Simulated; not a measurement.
# YKS2, a composed functional: a self-consistent calculation at fixed positions

Program: an electronic-structure code (development build), plane waves with its own PAW datasets. The cell matches entry 2105803 of the Crystallography Open Database, at 1.027 times its volume per atom.

## Input

Lengths are in Å, energies in eV and positions fractional. Keys for the starting density, mixing and convergence are left out.

```yaml
crystal:
  lattice:
    - [4.057104, 0.0, 0.0]
    - [-2.028552, 3.513557, 0.0]
    - [0.0, -2.342368, 7.35907]
  atoms:
    - { symbol: "Y", position: [0.5, 0.0, 0.5] }
    - { symbol: K, position: [0.0, 0.0, 0.0] }
    - { symbol: S, position: [0.23444, 0.46888, 0.70332] }
    - { symbol: S, position: [0.76556, 0.53112, 0.29668] }
kpoints:
  mp_grid: { grid: [5, 5, 3], shift: [0.0, 0.5, 0.0] }
magnetization:
  spin_polarized: false
scf:
  occupations: { method: fermi_dirac }
  lower_state_search: "off"
hamiltonian:
  pseudopotentials: { kind: paw }
  xc: { exchange: { slater: 0.76, b88: 0.24 }, correlation: vwn5 }
basis:
  ecutwfc: 420
```

## Result

- Free energy: -7069.4822 eV per cell, -1767.3706 eV per atom (its zero depends on the PAW datasets)
- Energy extrapolated to zero smearing: -7069.4822 eV per cell
- Valence electrons: 32
- k-points at the start of the run: 24
- Spin: not polarised

Electrons near each atom are the smooth valence density's integral over a sphere (radii in Å: Y 1.40, K 1.40, S 1.32). The spheres may overlap, only waves up to 11 Å⁻¹ are summed, and the values aren't ionic charges.

| Atom | Electrons |
|---|---|
| Y 1 | 8.80 |
| K 2 | 7.85 |
| S 3 | 5.37 |
| S 4 | 5.37 |

Long-wave Fourier components of the smooth valence density, as its integral over the cell times exp(-iG·r), in electrons:

| h k l | d, Å | Re | Im |
|---|---|---|---|
| 0 0 1 | 7.359 | -4.56 | 0.00 |
| 0 0 2 | 3.679 | 6.27 | 0.00 |
| 1 0 0 | 3.470 | 0.33 | 0.00 |
| 1 -1 0 | 3.470 | 0.33 | 0.00 |
| 0 1 -1 | 3.470 | 0.33 | 0.00 |
| 1 0 -1 | 3.348 | 5.11 | 0.00 |
| 1 -1 1 | 3.348 | 5.11 | 0.00 |
| 0 1 0 | 3.348 | 5.11 | 0.00 |
| 1 0 1 | 2.964 | 15.0 | 0.00 |
| 1 -1 -1 | 2.964 | 15.0 | 0.00 |
| 0 1 -2 | 2.964 | 15.0 | 0.00 |
| 0 1 1 | 2.749 | 2.06 | 0.00 |
| 1 0 -2 | 2.749 | 2.07 | 0.00 |
| 1 -1 2 | 2.749 | 2.07 | 0.00 |

This state isn't known to be the ground state.
